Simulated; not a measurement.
# Ba2Ir2S4, PBE with spin-orbit coupling: a self-consistent calculation at fixed positions

Program: an electronic-structure code (development build), plane waves with its own PAW datasets. The cell is a known structure type with other elements put in, at an estimated volume. It was generated, and needn't be a real material.

## Input

Lengths are in Å, energies in eV and positions fractional. Keys for the starting density, mixing and convergence are left out.

```yaml
crystal:
  lattice:
    - [4.617866, 0.0, 0.0]
    - [0.0, 9.024681, 0.0]
    - [-0.034637, 0.0, 4.614705]
  atoms:
    - { symbol: Ba, position: [0.75, 0.1976, 0.75] }
    - { symbol: Ba, position: [0.25, 0.8024, 0.25] }
    - { symbol: Ir, position: [0.75, 0.5938, 0.75] }
    - { symbol: Ir, position: [0.25, 0.4062, 0.25] }
    - { symbol: S, position: [0.75, 0.849, 0.75] }
    - { symbol: S, position: [0.25, 0.151, 0.25] }
    - { symbol: S, position: [0.75, 0.5, 0.25] }
    - { symbol: S, position: [0.25, 0.5, 0.75] }
kpoints:
  mp_grid: { grid: [4, 2, 4], shift: [0.5, 0.5, 0.0] }
magnetization:
  noncollinear: true
  spin_orbit: true
scf:
  occupations: { method: methfessel_paxton, width: 0.0107 }
hamiltonian:
  pseudopotentials: { kind: paw_fr }
  xc: pbe
basis:
  ecutwfc: 420
```

## Result

- Free energy: -39459.0713 eV per cell, -4932.3839 eV per atom (its zero depends on the PAW datasets)
- Energy extrapolated to zero smearing: -39459.0713 eV per cell
- Valence electrons: 78
- k-points at the start of the run: 8
- Spin: spinor wavefunctions, with every site's spin moment under 0.01 μB

Electrons near each atom are the smooth valence density's integral over a sphere (radii in Å: Ba 1.40, Ir 1.40, S 1.32). The spheres may overlap, only waves up to 11 Å⁻¹ are summed, and the values aren't ionic charges.

| Atom | Electrons |
|---|---|
| Ba 1 | 7.35 |
| Ba 2 | 7.35 |
| Ir 3 | 16.04 |
| Ir 4 | 16.04 |
| S 5 | 5.42 |
| S 6 | 5.42 |
| S 7 | 5.49 |
| S 8 | 5.49 |

Long-wave Fourier components of the smooth valence density, as its integral over the cell times exp(-iG·r), in electrons:

| h k l | d, Å | Re | Im |
|---|---|---|---|
| 0 1 0 | 9.025 | -25.4 | 0.00 |
| 0 2 0 | 4.512 | 6.38 | 0.00 |
| 1 1 0 | 4.111 | -10.3 | 0.00 |
| 1 -1 0 | 4.111 | 10.3 | 0.00 |
| 0 1 1 | 4.109 | -10.4 | 0.00 |
| 0 1 -1 | 4.109 | 10.4 | 0.00 |
| 1 0 -1 | 3.276 | 29.7 | 0.00 |
| 1 0 1 | 3.252 | -29.4 | 0.00 |
| 1 2 0 | 3.227 | 18.6 | 0.00 |
| 1 -2 0 | 3.227 | -18.6 | 0.00 |
| 0 2 1 | 3.226 | 18.6 | 0.00 |
| 0 2 -1 | 3.226 | -18.6 | 0.00 |
| 1 1 -1 | 3.080 | -6.03 | 0.00 |
| 1 -1 -1 | 3.080 | -6.03 | 0.00 |

This state isn't known to be the ground state.
